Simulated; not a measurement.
# Ce2Si2Ir2, r2SCAN: a self-consistent calculation at fixed positions

Program: an electronic-structure code (development build), plane waves with its own PAW datasets. The cell is a known structure type with other elements put in, at an estimated volume. It was generated, and needn't be a real material.

## Input

Lengths are in Å, energies in eV and positions fractional. Keys for the starting density, mixing and convergence are left out.

```yaml
crystal:
  lattice:
    - [4.225978, 0.0, 0.0]
    - [0.0, 4.225978, 0.0]
    - [0.0, 0.0, 7.054813]
  atoms:
    - { symbol: Ce, position: [0.25, 0.25, 0.679] }
    - { symbol: Ce, position: [0.75, 0.75, 0.321] }
    - { symbol: Si, position: [0.25, 0.25, 0.175] }
    - { symbol: Si, position: [0.75, 0.75, 0.825] }
    - { symbol: Ir, position: [0.75, 0.25, 0.0] }
    - { symbol: Ir, position: [0.25, 0.75, 0.0] }
kpoints:
  mp_grid: { grid: [4, 4, 3], shift: [0.5, 0.5, 0.0] }
magnetization:
  spin_polarized: false
scf:
  occupations: { method: fermi_dirac }
  lower_state_search: standard
hamiltonian:
  pseudopotentials: { kind: paw }
  xc: r2scan
basis:
  ecutwfc: 500
```

## Result

- Free energy: -38360.2308 eV per cell, -6393.3718 eV per atom (its zero depends on the PAW datasets)
- Energy extrapolated to zero smearing: -38360.0015 eV per cell
- Valence electrons: 66
- k-points at the start of the run: 6
- Spin: not polarised

Electrons near each atom are the smooth valence density's integral over a sphere (radii in Å: Ce 1.40, Si 1.40, Ir 1.40). The spheres may overlap, only waves up to 11 Å⁻¹ are summed, and the values aren't ionic charges.

| Atom | Electrons |
|---|---|
| Ce 1 | 9.32 |
| Ce 2 | 9.32 |
| Si 3 | 3.79 |
| Si 4 | 3.79 |
| Ir 5 | 16.24 |
| Ir 6 | 16.24 |

Long-wave Fourier components of the smooth valence density, as its integral over the cell times exp(-iG·r), in electrons:

| h k l | d, Å | Re | Im |
|---|---|---|---|
| 0 0 1 | 7.055 | 25.1 | 0.00 |
| 0 1 1 | 3.625 | 7.80 | 0.00 |
| 0 1 -1 | 3.625 | -7.80 | 0.00 |
| 1 0 1 | 3.625 | 7.80 | 0.00 |
| 1 0 -1 | 3.625 | -7.80 | 0.00 |
| 0 0 2 | 3.527 | 13.4 | 0.00 |
| 1 1 0 | 2.988 | 8.88 | 0.00 |
| 1 -1 0 | 2.988 | -8.88 | 0.00 |
| 1 1 1 | 2.752 | 20.8 | 0.00 |
| 1 1 -1 | 2.752 | 20.8 | 0.00 |
| 1 -1 1 | 2.752 | -20.8 | 0.00 |
| 1 -1 -1 | 2.752 | -20.8 | 0.00 |
| 0 1 2 | 2.708 | -6.89 | 0.00 |
| 0 1 -2 | 2.708 | 6.89 | 0.00 |

This state isn't known to be the ground state.
